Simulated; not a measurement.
# Pd2Sb2, PBE: a self-consistent calculation at fixed positions

Program: an electronic-structure code (development build), plane waves with its own PAW datasets. The cell is disordered. It was generated, and needn't be a real material.

## Input

Lengths are in Å, energies in eV and positions fractional. Keys for the starting density, mixing and convergence are left out.

```yaml
crystal:
  lattice:
    - [5.160789, -0.615264, 0.080879]
    - [-0.849178, 4.865344, -0.250576]
    - [0.57155, 0.188051, 3.481004]
  atoms:
    - { symbol: Pd, position: [0.840277, 0.951117, 0.035737] }
    - { symbol: Pd, position: [0.385826, 0.846724, 0.66678] }
    - { symbol: Sb, position: [0.000384, 0.50079, 0.282218] }
    - { symbol: Sb, position: [0.545933, 0.396398, 0.913261] }
kpoints:
  mp_grid: { grid: [4, 4, 5], shift: [0.0, 0.5, 0.5] }
magnetization:
  spin_polarized: false
scf:
  occupations: { method: fermi_dirac }
  lower_state_search: "off"
hamiltonian:
  pseudopotentials: { kind: paw }
  xc: pbe
basis:
  ecutwfc: 420
```

## Result

- Free energy: -26914.5226 eV per cell, -6728.6306 eV per atom (its zero depends on the PAW datasets)
- Energy extrapolated to zero smearing: -26914.4799 eV per cell
- Valence electrons: 66
- k-points at the start of the run: 40
- Spin: not polarised

Electrons near each atom are the smooth valence density's integral over a sphere (radii in Å: Pd 1.40, Sb 1.40). The spheres may overlap, only waves up to 11 Å⁻¹ are summed, and the values aren't ionic charges.

| Atom | Electrons |
|---|---|
| Pd 1 | 17.20 |
| Pd 2 | 17.23 |
| Sb 3 | 13.15 |
| Sb 4 | 13.12 |

Long-wave Fourier components of the smooth valence density, as its integral over the cell times exp(-iG·r), in electrons:

| h k l | d, Å | Re | Im |
|---|---|---|---|
| 1 0 0 | 4.906 | -2.77 | 6.18 |
| 0 1 0 | 4.735 | 1.78 | 9.78 |
| 1 -1 0 | 4.036 | -7.27 | 3.63 |
| 0 0 1 | 3.480 | 12.6 | 3.75 |
| 1 0 1 | 3.097 | 9.17 | -6.69 |
| 1 1 0 | 3.002 | 3.72 | 2.84 |
| 0 1 1 | 2.838 | -1.35 | 2.25 |
| 1 -1 1 | 2.805 | 22.2 | -0.65 |
| 0 1 -1 | 2.772 | 7.50 | -13.3 |
| 1 0 -1 | 2.635 | -5.44 | 33.5 |
| 1 -1 -1 | 2.494 | 14.9 | 0.14 |
| 2 -1 0 | 2.490 | -2.47 | 21.2 |
| 2 0 0 | 2.453 | 10.6 | 14.3 |
| 1 -2 0 | 2.422 | 12.9 | 19.8 |

This state isn't known to be the ground state.
